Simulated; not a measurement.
# DyS, PBE: a self-consistent calculation at fixed positions

Program: an electronic-structure code (development build), plane waves with its own PAW datasets. The cell is a known structure type with other elements put in, then strained and with its atoms displaced. It was generated, and needn't be a real material.

## Input

Lengths are in Å, energies in eV and positions fractional. Keys for the starting density, mixing and convergence are left out.

```yaml
crystal:
  lattice:
    - [-0.071944, 2.708304, 2.648182]
    - [2.608173, -0.049135, 2.625373]
    - [2.623785, 2.701107, -0.064747]
  atoms:
    - { symbol: Dy, position: [0.982171, 0.957248, 0.006518] }
    - { symbol: S, position: [0.470049, 0.491566, 0.54491] }
kpoints:
  mp_grid: { grid: [6, 6, 6], shift: [0.5, 0.5, 0.0] }
magnetization:
  spin_polarized: false
scf:
  occupations: { method: fermi_dirac }
  lower_state_search: "off"
hamiltonian:
  pseudopotentials: { kind: paw }
  xc: pbe
basis:
  ecutwfc: 420
```

## Result

- Free energy: -11507.9556 eV per cell, -5753.9778 eV per atom (its zero depends on the PAW datasets)
- Energy extrapolated to zero smearing: -11507.6097 eV per cell
- Valence electrons: 26
- k-points at the start of the run: 108
- Spin: not polarised

Electrons near each atom are the smooth valence density's integral over a sphere (radii in Å: Dy 1.40, S 1.32). The spheres may overlap, only waves up to 11 Å⁻¹ are summed, and the values aren't ionic charges.

| Atom | Electrons |
|---|---|
| Dy 1 | 18.15 |
| S 2 | 5.62 |

Long-wave Fourier components of the smooth valence density, as its integral over the cell times exp(-iG·r), in electrons:

| h k l | d, Å | Re | Im |
|---|---|---|---|
| 1 0 0 | 3.138 | 10.2 | 0.92 |
| 0 0 1 | 3.126 | 10.3 | 0.28 |
| 0 1 0 | 3.100 | 9.70 | 3.31 |
| 1 1 1 | 3.026 | 9.34 | 4.40 |
| 1 0 1 | 2.729 | 14.0 | 0.63 |
| 1 1 0 | 2.668 | 12.8 | 4.82 |
| 0 1 1 | 2.650 | 13.3 | 2.11 |
| 0 1 -1 | 1.923 | 8.47 | 2.72 |
| 1 -1 0 | 1.922 | 8.76 | -1.18 |
| 1 0 -1 | 1.912 | 8.62 | 1.54 |
| 2 1 1 | 1.892 | 7.85 | 3.60 |
| 1 1 2 | 1.881 | 8.18 | 2.15 |
| 1 2 1 | 1.850 | 6.92 | 4.45 |
| 1 -1 1 | 1.649 | 6.27 | -1.28 |

This state isn't known to be the ground state.
